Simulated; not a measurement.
# NaCl, PBE: a self-consistent calculation at fixed positions

Program: an electronic-structure code (development build), plane waves with its own PAW datasets. The cell is a known structure type with other elements put in, at an estimated volume. It was generated, and needn't be a real material.

## Input

Lengths are in Å, energies in eV and positions fractional. Keys for the starting density, mixing and convergence are left out.

```yaml
crystal:
  lattice:
    - [3.693591, 0.0, 0.0]
    - [0.0, 3.693591, 0.0]
    - [0.0, 0.0, 3.693591]
  atoms:
    - { symbol: Na, position: [0.0, 0.0, 0.0] }
    - { symbol: Cl, position: [0.5, 0.5, 0.5] }
kpoints:
  mp_grid: { grid: [5, 5, 5], shift: [0.5, 0.5, 0.5] }
magnetization:
  spin_polarized: false
scf:
  occupations: { method: fermi_dirac, width: 0.0249 }
  lower_state_search: "off"
hamiltonian:
  pseudopotentials: { kind: paw }
  xc: pbe
basis:
  ecutwfc: 420
```

## Result

- Free energy: -2569.1729 eV per cell, -1284.5864 eV per atom (its zero depends on the PAW datasets)
- Energy extrapolated to zero smearing: -2569.1729 eV per cell
- Valence electrons: 16
- k-points at the start of the run: 10
- Spin: not polarised

Electrons near each atom are the smooth valence density's integral over a sphere (radii in Å: Na 1.40, Cl 1.28). The spheres may overlap, only waves up to 11 Å⁻¹ are summed, and the values aren't ionic charges.

| Atom | Electrons |
|---|---|
| Na 1 | 8.11 |
| Cl 2 | 6.19 |

Long-wave Fourier components of the smooth valence density, as its integral over the cell times exp(-iG·r), in electrons:

| h k l | d, Å | Re | Im |
|---|---|---|---|
| 0 0 1 | 3.694 | 2.55 | 0.00 |
| 0 1 0 | 3.694 | 2.55 | 0.00 |
| 1 0 0 | 3.694 | 2.55 | 0.00 |
| 0 1 1 | 2.612 | 9.05 | 0.00 |
| 0 1 -1 | 2.612 | 9.05 | 0.00 |
| 1 0 1 | 2.612 | 9.05 | 0.00 |
| 1 0 -1 | 2.612 | 9.05 | 0.00 |
| 1 1 0 | 2.612 | 9.05 | 0.00 |
| 1 -1 0 | 2.612 | 9.05 | 0.00 |
| 1 1 1 | 2.132 | 3.94 | 0.00 |
| 1 1 -1 | 2.132 | 3.94 | 0.00 |
| 1 -1 1 | 2.132 | 3.94 | 0.00 |
| 1 -1 -1 | 2.132 | 3.94 | 0.00 |
| 0 0 2 | 1.847 | 5.97 | 0.00 |

This state isn't known to be the ground state.
